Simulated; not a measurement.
# Bi2O4Br2Sr2, a composed functional: a self-consistent calculation at fixed positions

Program: an electronic-structure code (development build), plane waves with its own PAW datasets. The cell is a known structure type with other elements put in, at an estimated volume, with no exact symmetry. It was generated, and needn't be a real material.

## Input

Lengths are in Å, energies in eV and positions fractional. Keys for the starting density, mixing and convergence are left out.

```yaml
crystal:
  lattice:
    - [5.57229926, -0.05615225, -0.00782671]
    - [2.84857924, -6.24051099, 0.03747817]
    - [0.00766167, 0.03644595, -5.42435399]
  atoms:
    - { symbol: Bi, position: [0.03312, 0.855858, 0.768012] }
    - { symbol: Bi, position: [0.917747, 0.175818, 0.252114] }
    - { symbol: O, position: [0.262331, 0.962106, 0.029841] }
    - { symbol: O, position: [0.736512, 0.003489, 0.519018] }
    - { symbol: O, position: [0.792547, 0.967431, 0.030528] }
    - { symbol: O, position: [0.243802, 0.02503, 0.502986] }
    - { symbol: Br, position: [0.720192, 0.494056, 0.732124] }
    - { symbol: Br, position: [0.251014, 0.495889, 0.25373] }
    - { symbol: Sr, position: [0.375326, 0.233142, 0.715861] }
    - { symbol: Sr, position: [0.610588, 0.775039, 0.29102] }
kpoints:
  mp_grid: { grid: [4, 3, 4], shift: [0.5, 0.5, 0.5] }
magnetization:
  spin_polarized: false
scf:
  occupations: { method: fermi_dirac }
  lower_state_search: "off"
hamiltonian:
  pseudopotentials: { kind: paw }
  xc: { exchange: b88, correlation: pbe }
basis:
  ecutwfc: 420
```

## Result

- Free energy: -39867.8098 eV per cell, -3986.7810 eV per atom (its zero depends on the PAW datasets)
- Energy extrapolated to zero smearing: -39867.8098 eV per cell
- Valence electrons: 88
- k-points at the start of the run: 24
- Spin: not polarised

Electrons near each atom are the smooth valence density's integral over a sphere (radii in Å: Bi 1.40, O 0.95, Br 1.40, Sr 1.40). The spheres may overlap, only waves up to 11 Å⁻¹ are summed, and the values aren't ionic charges.

| Atom | Electrons |
|---|---|
| Bi 1 | 13.26 |
| Bi 2 | 12.83 |
| O 3 | 5.68 |
| O 4 | 5.78 |
| O 5 | 5.84 |
| O 6 | 5.72 |
| Br 7 | 6.16 |
| Br 8 | 6.15 |
| Sr 9 | 8.27 |
| Sr 10 | 8.25 |

Long-wave Fourier components of the smooth valence density, as the integral over the cell of the density times exp(-iG·r), in electrons:

| h k l | d, Å | Re | Im |
|---|---|---|---|
| 0 1 0 | 6.211 | 26.4 | -0.19 |
| 0 0 1 | 5.424 | -3.28 | -1.37 |
| 1 1 0 | 5.122 | 8.54 | 1.00 |
| 1 0 0 | 5.046 | 10.2 | 2.37 |
| 0 1 -1 | 4.113 | 4.95 | 3.83 |
| 0 1 1 | 4.059 | -3.89 | 4.14 |
| 1 1 -1 | 3.729 | 16.0 | 1.45 |
| 1 1 1 | 3.719 | -6.57 | 1.23 |
| 1 0 1 | 3.709 | 10.1 | -0.48 |
| 1 0 -1 | 3.679 | -1.85 | -1.19 |
| 1 2 0 | 3.356 | 3.06 | 0.44 |
| 1 -1 0 | 3.292 | 10.7 | 0.94 |
| 0 2 0 | 3.106 | 7.22 | 4.65 |
| 1 2 -1 | 2.865 | 29.1 | 1.36 |

This state isn't known to be the ground state.
